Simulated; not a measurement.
# O3LaV, r2SCAN: a self-consistent calculation at fixed positions

Program: an electronic-structure code (development build), plane waves with its own PAW datasets. The cell is strained, with displaced atoms. It was generated, and needn't be a real material.

## Input

Lengths are in Å, energies in eV and positions fractional. Keys for the starting density, mixing and convergence are left out.

```yaml
crystal:
  lattice:
    - [3.937278, 0.04488, -0.175727]
    - [0.04488, 3.936176, -0.040191]
    - [-0.175727, -0.040191, 4.019789]
  atoms:
    - { symbol: O, position: [0.549482, 0.425235, 0.947219] }
    - { symbol: O, position: [0.03196, 0.517615, 0.481772] }
    - { symbol: O, position: [0.471631, 0.966902, 0.511842] }
    - { symbol: La, position: [0.068865, 0.009842, 0.012345] }
    - { symbol: V, position: [0.478378, 0.545945, 0.516967] }
kpoints:
  mp_grid: { grid: [5, 5, 5], shift: [0.0, 0.0, 0.0] }
magnetization:
  spin_polarized: true
scf:
  occupations: { method: fermi_dirac }
hamiltonian:
  pseudopotentials: { kind: paw }
  xc: r2scan
basis:
  ecutwfc: 500
```

## Result

- Free energy: -10893.7281 eV per cell, -2178.7456 eV per atom (its zero depends on the PAW datasets)
- Energy extrapolated to zero smearing: -10893.6919 eV per cell
- Valence electrons: 42
- k-points at the start of the run: 63
- Spin: collinear
- Total spin moment of the cell: about 2.0 μB

Electrons near each atom are the smooth valence density's integral over a sphere (radii in Å: O 0.95, La 1.40, V 1.40). The spheres may overlap, only waves up to 11 Å⁻¹ are summed, and the values aren't ionic charges. The spin moments are the program's own, from other spheres that don't overlap.

| Atom | Electrons | Spin moment, μB |
|---|---|---|
| O 1 | 5.76 | 0.01 |
| O 2 | 5.80 | 0.02 |
| O 3 | 5.89 | 0.00 |
| La 4 | 8.14 | 0.11 |
| V 5 | 14.18 | 1.11 |

Long-wave Fourier components of the smooth valence density, as the integral over the cell of the density times exp(-iG·r), in electrons:

| h k l | d, Å | Re | Im |
|---|---|---|---|
| 0 0 1 | 4.007 | -9.29 | 2.07 |
| 0 1 0 | 3.935 | -8.29 | 1.70 |
| 1 0 0 | 3.925 | -9.31 | -4.14 |
| 1 0 -1 | 2.936 | 8.05 | 5.87 |
| 0 1 -1 | 2.834 | 7.22 | -4.24 |
| 1 1 0 | 2.809 | 7.10 | -2.54 |
| 0 1 1 | 2.782 | 7.74 | -7.23 |
| 1 -1 0 | 2.749 | 4.78 | -0.53 |
| 1 0 1 | 2.689 | 6.28 | -0.66 |
| 1 1 -1 | 2.388 | 5.94 | -1.24 |
| 1 -1 -1 | 2.320 | 5.34 | -8.04 |
| 1 1 1 | 2.222 | 5.34 | 2.63 |
| 1 -1 1 | 2.218 | 5.79 | -4.76 |
| 0 0 2 | 2.004 | 15.4 | 0.73 |

This state isn't known to be the ground state.
